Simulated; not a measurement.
# Al4Os8, PBE: a self-consistent calculation at fixed positions

Program: an electronic-structure code (development build), plane waves with its own PAW datasets. The cell is a known structure type with other elements put in, then strained and with its atoms displaced. It was generated, and needn't be a real material.

## Input

Lengths are in Å, energies in eV and positions fractional. Keys for the starting density, mixing and convergence are left out.

```yaml
crystal:
  lattice:
    - [0.04772, 4.776654, -0.065383]
    - [-0.159385, -2.49965, 7.78458]
    - [4.120076, 2.4298, -0.101871]
  atoms:
    - { symbol: Al, position: [0.101784, 0.230244, 0.006222] }
    - { symbol: Al, position: [0.87648, 0.744302, 0.003764] }
    - { symbol: Al, position: [0.137825, 0.253257, 0.487991] }
    - { symbol: Al, position: [0.37735, 0.75504, 0.505095] }
    - { symbol: Os, position: [0.398762, 0.836841, 0.996254] }
    - { symbol: Os, position: [0.601914, 0.159001, 0.990709] }
    - { symbol: Os, position: [0.828286, 0.658466, 0.50542] }
    - { symbol: Os, position: [0.676282, 0.331592, 0.478258] }
    - { symbol: Os, position: [0.868274, 0.009599, 0.317901] }
    - { symbol: Os, position: [0.14715, 0.01107, 0.662425] }
    - { symbol: Os, position: [0.401602, 0.503738, 0.163324] }
    - { symbol: Os, position: [0.098264, 0.510418, 0.824155] }
kpoints:
  mp_grid: { grid: [5, 3, 5], shift: [0.0, 0.5, 0.5] }
magnetization:
  spin_polarized: false
scf:
  occupations: { method: fermi_dirac }
  lower_state_search: "off"
hamiltonian:
  pseudopotentials: { kind: paw }
  xc: pbe
basis:
  ecutwfc: 420
```

## Result

- Free energy: -93218.9707 eV per cell, -7768.2476 eV per atom (its zero depends on the PAW datasets)
- Energy extrapolated to zero smearing: -93218.8155 eV per cell
- Valence electrons: 140
- k-points at the start of the run: 38
- Spin: not polarised

Electrons near each atom are the smooth valence density's integral over a sphere (radii in Å: Al 1.40, Os 1.40). The spheres may overlap, only waves up to 11 Å⁻¹ are summed, and the values aren't ionic charges.

| Atom | Electrons |
|---|---|
| Al 1 | 4.42 |
| Al 2 | 4.00 |
| Al 3 | 4.17 |
| Al 4 | 3.89 |
| Os 5 | 15.25 |
| Os 6 | 15.29 |
| Os 7 | 15.19 |
| Os 8 | 15.21 |
| Os 9 | 15.43 |
| Os 10 | 15.35 |
| Os 11 | 15.23 |
| Os 12 | 15.26 |

Long-wave Fourier components of the smooth valence density, as its integral over the cell times exp(-iG·r), in electrons:

| h k l | d, Å | Re | Im |
|---|---|---|---|
| 0 1 0 | 7.746 | 0.59 | -0.86 |
| 0 0 1 | 4.094 | 0.47 | -0.60 |
| 1 -1 1 | 4.060 | -10.2 | 8.38 |
| 1 0 1 | 3.977 | -7.59 | -8.17 |
| 1 -1 0 | 3.961 | -6.18 | -4.29 |
| 1 0 0 | 3.948 | -1.46 | 4.58 |
| 0 2 0 | 3.873 | 19.5 | -6.19 |
| 0 1 -1 | 3.671 | 3.96 | 1.59 |
| 0 1 1 | 3.570 | 0.30 | 1.49 |
| 1 -2 1 | 3.307 | 1.52 | 7.74 |
| 1 -2 0 | 3.217 | 8.85 | -8.25 |
| 1 1 0 | 3.196 | 13.4 | 7.66 |
| 1 1 1 | 3.176 | 7.72 | -7.75 |
| 0 2 -1 | 2.862 | -1.60 | 0.53 |

This state isn't known to be the ground state.
